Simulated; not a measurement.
# HoCd3, a composed functional: a self-consistent calculation at fixed positions

Program: an electronic-structure code (development build), plane waves with its own PAW datasets. The cell is a known structure type with other elements put in, then strained and with its atoms displaced. It was generated, and needn't be a real material.

## Input

Lengths are in Å, energies in eV and positions fractional. Keys for the starting density, mixing and convergence are left out.

```yaml
crystal:
  lattice:
    - [4.328562, 0.025792, 0.028923]
    - [0.025792, 4.472464, 0.022672]
    - [0.028923, 0.022672, 4.325239]
  atoms:
    - { symbol: Ho, position: [0.02153, 0.953219, 0.949045] }
    - { symbol: Cd, position: [0.020595, 0.558131, 0.432139] }
    - { symbol: Cd, position: [0.490342, 0.947063, 0.456547] }
    - { symbol: Cd, position: [0.503799, 0.435478, 0.071651] }
kpoints:
  mp_grid: { grid: [4, 4, 4], shift: [0.0, 0.0, 0.5] }
magnetization:
  spin_polarized: false
scf:
  occupations: { method: fermi_dirac }
  lower_state_search: standard
hamiltonian:
  pseudopotentials: { kind: paw }
  xc: { exchange: r2scan, correlation: pbe }
basis:
  ecutwfc: 500
```

## Result

- Free energy: -36128.9801 eV per cell, -9032.2450 eV per atom (its zero depends on the PAW datasets)
- Energy extrapolated to zero smearing: -36128.7625 eV per cell
- Valence electrons: 81
- k-points at the start of the run: 32
- Spin: not polarised

Electrons near each atom are the smooth valence density's integral over a sphere (radii in Å: Ho 1.40, Cd 1.40). The spheres may overlap, only waves up to 11 Å⁻¹ are summed, and the values aren't ionic charges.

| Atom | Electrons |
|---|---|
| Ho 1 | 19.04 |
| Cd 2 | 19.03 |
| Cd 3 | 18.99 |
| Cd 4 | 18.96 |

Long-wave Fourier components of the smooth valence density, as its integral over the cell times exp(-iG·r), in electrons:

| h k l | d, Å | Re | Im |
|---|---|---|---|
| 0 1 0 | 4.472 | 1.08 | 9.64 |
| 1 0 0 | 4.328 | -0.03 | -4.94 |
| 0 0 1 | 4.325 | -0.12 | -13.0 |
| 1 1 0 | 3.128 | 1.59 | 8.66 |
| 0 1 1 | 3.125 | -0.06 | 1.55 |
| 0 1 -1 | 3.093 | 0.70 | -21.3 |
| 1 -1 0 | 3.092 | -1.59 | -11.0 |
| 1 0 1 | 3.080 | 1.17 | 9.22 |
| 1 0 -1 | 3.039 | 1.63 | -7.27 |
| 1 1 1 | 2.555 | 43.6 | 11.2 |
| 1 -1 1 | 2.518 | 40.2 | -3.06 |
| 1 1 -1 | 2.515 | 38.2 | -1.18 |
| 1 -1 -1 | 2.513 | 41.8 | -16.0 |
| 0 2 0 | 2.236 | 32.1 | 13.0 |

This state isn't known to be the ground state.
